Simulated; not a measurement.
# Bi2Mn2O6, PBE +U: a self-consistent calculation at fixed positions

Program: an electronic-structure code (development build), plane waves with its own PAW datasets. The cell is a known structure type with other elements put in, at an estimated volume. It was generated, and needn't be a real material.

## Input

Lengths are in Å, energies in eV and positions fractional. Keys for the starting density, mixing and convergence are left out.

```yaml
crystal:
  lattice:
    - [2.80295892, 4.85486498, 0.0]
    - [-2.80295892, 4.85486498, 0.0]
    - [-2.80295892, 1.61828433, 4.64683026]
  atoms:
    - { symbol: Bi, position: [0.0006, 0.9988, 0.0018], spin: 0.0 }
    - { symbol: Bi, position: [0.5006, 0.9988, 0.5018], spin: 0.0 }
    - { symbol: Mn, position: [0.2207, 0.5586, 0.6621], spin: 4.5 }
    - { symbol: Mn, position: [0.7207, 0.5586, 0.1621], spin: 4.5 }
    - { symbol: O, position: [0.4017, 0.6623, 0.8638], spin: 0.0 }
    - { symbol: O, position: [0.936, 0.5379, 0.8638], spin: 0.0 }
    - { symbol: O, position: [0.5261, 0.0722, 0.8638], spin: 0.0 }
    - { symbol: O, position: [0.436, 0.6623, 0.3638], spin: 0.0 }
    - { symbol: O, position: [0.0261, 0.5379, 0.3638], spin: 0.0 }
    - { symbol: O, position: [0.9017, 0.0722, 0.3638], spin: 0.0 }
kpoints:
  mp_grid: { grid: [4, 5, 4], shift: [0.5, 0.5, 0.0] }
magnetization:
  spin_polarized: true
scf:
  occupations: { method: cold, width: 0.0221 }
  lower_state_search: "off"
hamiltonian:
  pseudopotentials: { kind: paw }
  xc: pbe
  hubbard:
    projectors: all-electron-ortho-atomic
    sites: [{ species: Mn, l: d, u: 5.75, j: 0.72 }]
basis:
  ecutwfc: 420
```

## Result

- Free energy: -35990.3126 eV per cell, -3599.0313 eV per atom (its zero depends on the PAW datasets)
- Energy extrapolated to zero smearing: -35990.3126 eV per cell
- Valence electrons: 96
- k-points at the start of the run: 40
- Spin: collinear
- Total spin moment of the cell: about 8.0 μB

Electrons near each atom are the smooth valence density's integral over a sphere (radii in Å: Bi 1.40, Mn 1.40, O 0.95). The spheres may overlap, only waves up to 11 Å⁻¹ are summed, and the values aren't ionic charges. The spin moments are the program's own, from other spheres that don't overlap.

| Atom | Electrons | Spin moment, μB |
|---|---|---|
| Bi 1 | 12.63 | 0.01 |
| Bi 2 | 12.63 | 0.01 |
| Mn 3 | 14.78 | 3.62 |
| Mn 4 | 14.78 | 3.62 |
| O 5 | 5.67 | -0.08 |
| O 6 | 5.67 | -0.08 |
| O 7 | 5.67 | -0.09 |
| O 8 | 5.67 | -0.08 |
| O 9 | 5.67 | -0.08 |
| O 10 | 5.67 | -0.09 |

Long-wave Fourier components of the smooth valence density, as the integral over the cell of the density times exp(-iG·r), in electrons:

| h k l | d, Å | Re | Im |
|---|---|---|---|
| 0 1 0 | 3.984 | -8.17 | 15.3 |
| 1 0 -1 | 3.984 | -8.16 | 15.3 |
| 1 1 1 | 3.984 | -8.16 | -15.3 |
| 1 0 1 | 2.831 | 24.5 | 7.28 |
| 0 1 2 | 2.831 | 24.5 | 7.27 |
| 1 1 -1 | 2.831 | 24.5 | -7.28 |
| 1 -1 -1 | 2.803 | 24.6 | 0.00 |
| 1 2 1 | 2.803 | 24.6 | 0.00 |
| 2 1 0 | 2.803 | 24.6 | 0.00 |
| 1 2 0 | 2.400 | 8.29 | 7.15 |
| 1 -1 0 | 2.400 | -8.30 | 7.15 |
| 1 -1 -2 | 2.400 | 8.29 | 7.14 |
| 2 1 1 | 2.400 | 8.29 | -7.14 |
| 2 1 -1 | 2.400 | -8.29 | -7.14 |

This state isn't known to be the ground state.
